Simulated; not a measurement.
# F2O2KS, a composed functional: a self-consistent calculation at fixed positions

Program: an electronic-structure code (development build), plane waves with its own PAW datasets. The cell is a known structure type with other elements put in, then strained and with its atoms displaced. It was generated, and needn't be a real material.

## Input

Lengths are in Å, energies in eV and positions fractional. Keys for the starting density, mixing and convergence are left out.

```yaml
crystal:
  lattice:
    - [1.314791, -3.887407, -0.012529]
    - [-0.006364, 2.138671, -3.525811]
    - [5.236738, 3.808426, -0.024304]
  atoms:
    - { symbol: F, position: [0.358074, 0.646598, 0.067785] }
    - { symbol: F, position: [0.654159, 0.360105, 0.934603] }
    - { symbol: O, position: [0.134332, 0.91857, 0.319812] }
    - { symbol: O, position: [0.884211, 0.109534, 0.680872] }
    - { symbol: K, position: [0.448317, 0.456724, 0.527465] }
    - { symbol: S, position: [0.055751, 0.031963, 0.01359] }
kpoints:
  mp_grid: { grid: [3, 3, 2], shift: [0, 0, 0] }
magnetization:
  spin_polarized: false
scf:
  occupations: { method: methfessel_paxton, width: 0.0271 }
hamiltonian:
  pseudopotentials: { kind: paw }
  xc:
    exchange: pbe
    correlation: pbe
    exx: [{ coeff: 0.321, omega: 0.906 }, { coeff: 0.125 }]
basis:
  ecutwfc: 420
```

## Result

The hybrid ran on the mesh above. Its free energy and density were then corrected to a 5×5×3 mesh, by adding the change that a PBE run showed between the two meshes.

- Free energy: -5181.5966 eV per cell, -863.5994 eV per atom (its zero depends on the PAW datasets)
- Valence electrons: 41
- k-points at the start of the run: 10
- Spin: not polarised

Electrons near each atom are the smooth valence density's integral over a sphere (radii in Å: F 0.96, O 0.95, K 1.40, S 1.32). The spheres may overlap, only waves up to 11 Å⁻¹ are summed, and the values aren't ionic charges.

| Atom | Electrons |
|---|---|
| F 1 | 6.59 |
| F 2 | 6.60 |
| O 3 | 5.43 |
| O 4 | 5.38 |
| K 5 | 7.95 |
| S 6 | 4.69 |

Long-wave Fourier components of the smooth valence density, as its integral over the cell times exp(-iG·r), in electrons:

| h k l | d, Å | Re | Im |
|---|---|---|---|
| 0 0 1 | 6.064 | 4.45 | 0.86 |
| 0 1 0 | 3.529 | -2.27 | -2.66 |
| 1 0 0 | 3.522 | -3.14 | -2.91 |
| 1 -1 -1 | 3.473 | -2.46 | -1.15 |
| 0 1 1 | 3.344 | 6.71 | -0.21 |
| 1 -1 0 | 3.324 | 6.89 | 0.03 |
| 1 0 -1 | 3.313 | 8.02 | 1.88 |
| 0 0 2 | 3.032 | 8.44 | -2.20 |
| 1 0 1 | 2.834 | -10.6 | 0.81 |
| 0 1 -1 | 2.822 | -10.3 | 2.56 |
| 1 -1 -2 | 2.777 | -10.3 | 1.62 |
| 1 -1 1 | 2.561 | -8.76 | -0.11 |
| 0 1 2 | 2.557 | -8.71 | 0.39 |
| 1 0 -2 | 2.532 | -7.61 | -2.49 |

This state isn't known to be the ground state.
